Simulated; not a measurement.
# N2As4, BLYP: a self-consistent calculation at fixed positions

Program: an electronic-structure code (development build), plane waves with its own PAW datasets. The cell is a known structure type with other elements put in, then strained and with its atoms displaced. It was generated, and needn't be a real material.

## Input

Lengths are in Å, energies in eV and positions fractional. Keys for the starting density, mixing and convergence are left out.

```yaml
crystal:
  lattice:
    - [5.43266, -0.069306, -0.055759]
    - [-0.079277, 6.20114, 0.040557]
    - [-0.031042, 0.019739, 2.915262]
  atoms:
    - { symbol: "N", position: [0.978465, 0.004023, 0.01518] }
    - { symbol: "N", position: [0.528544, 0.46926, 0.425855] }
    - { symbol: As, position: [0.166214, 0.383622, 0.030136] }
    - { symbol: As, position: [0.837026, 0.602156, 0.073113] }
    - { symbol: As, position: [0.609567, 0.175403, 0.454363] }
    - { symbol: As, position: [0.327663, 0.849212, 0.358249] }
kpoints:
  mp_grid: { grid: [4, 3, 6], shift: [0.0, 0.0, 0.5] }
magnetization:
  spin_polarized: false
scf:
  occupations: { method: methfessel_paxton, width: 0.0607 }
  lower_state_search: "off"
hamiltonian:
  pseudopotentials: { kind: paw }
  xc: blyp
basis:
  ecutwfc: 420
```

## Result

- Free energy: -20229.5225 eV per cell, -3371.5871 eV per atom (its zero depends on the PAW datasets)
- Energy extrapolated to zero smearing: -20229.5223 eV per cell
- Valence electrons: 70
- k-points at the start of the run: 36
- Spin: not polarised

Electrons near each atom are the smooth valence density's integral over a sphere (radii in Å: N 1.02, As 1.40). The spheres may overlap, only waves up to 11 Å⁻¹ are summed, and the values aren't ionic charges.

| Atom | Electrons |
|---|---|
| N 1 | 4.34 |
| N 2 | 4.75 |
| As 3 | 13.99 |
| As 4 | 14.05 |
| As 5 | 14.17 |
| As 6 | 13.79 |

Long-wave Fourier components of the smooth valence density, as its integral over the cell times exp(-iG·r), in electrons:

| h k l | d, Å | Re | Im |
|---|---|---|---|
| 0 1 0 | 6.199 | -6.68 | -2.97 |
| 1 0 0 | 5.430 | -2.75 | -1.96 |
| 1 -1 0 | 4.137 | -11.2 | -7.29 |
| 1 1 0 | 4.035 | -6.22 | 0.68 |
| 0 2 0 | 3.100 | 1.43 | 2.86 |
| 0 0 1 | 2.915 | 3.17 | -18.3 |
| 1 -2 0 | 2.722 | -20.4 | 1.00 |
| 2 0 0 | 2.715 | -6.44 | -1.46 |
| 1 2 0 | 2.663 | 35.3 | 1.80 |
| 0 1 1 | 2.651 | -10.6 | 2.75 |
| 0 1 -1 | 2.625 | -19.5 | 2.27 |
| 1 0 -1 | 2.591 | 25.7 | -4.63 |
| 1 0 1 | 2.546 | 20.7 | 1.98 |
| 2 -1 0 | 2.511 | 28.1 | 7.15 |

This state isn't known to be the ground state.
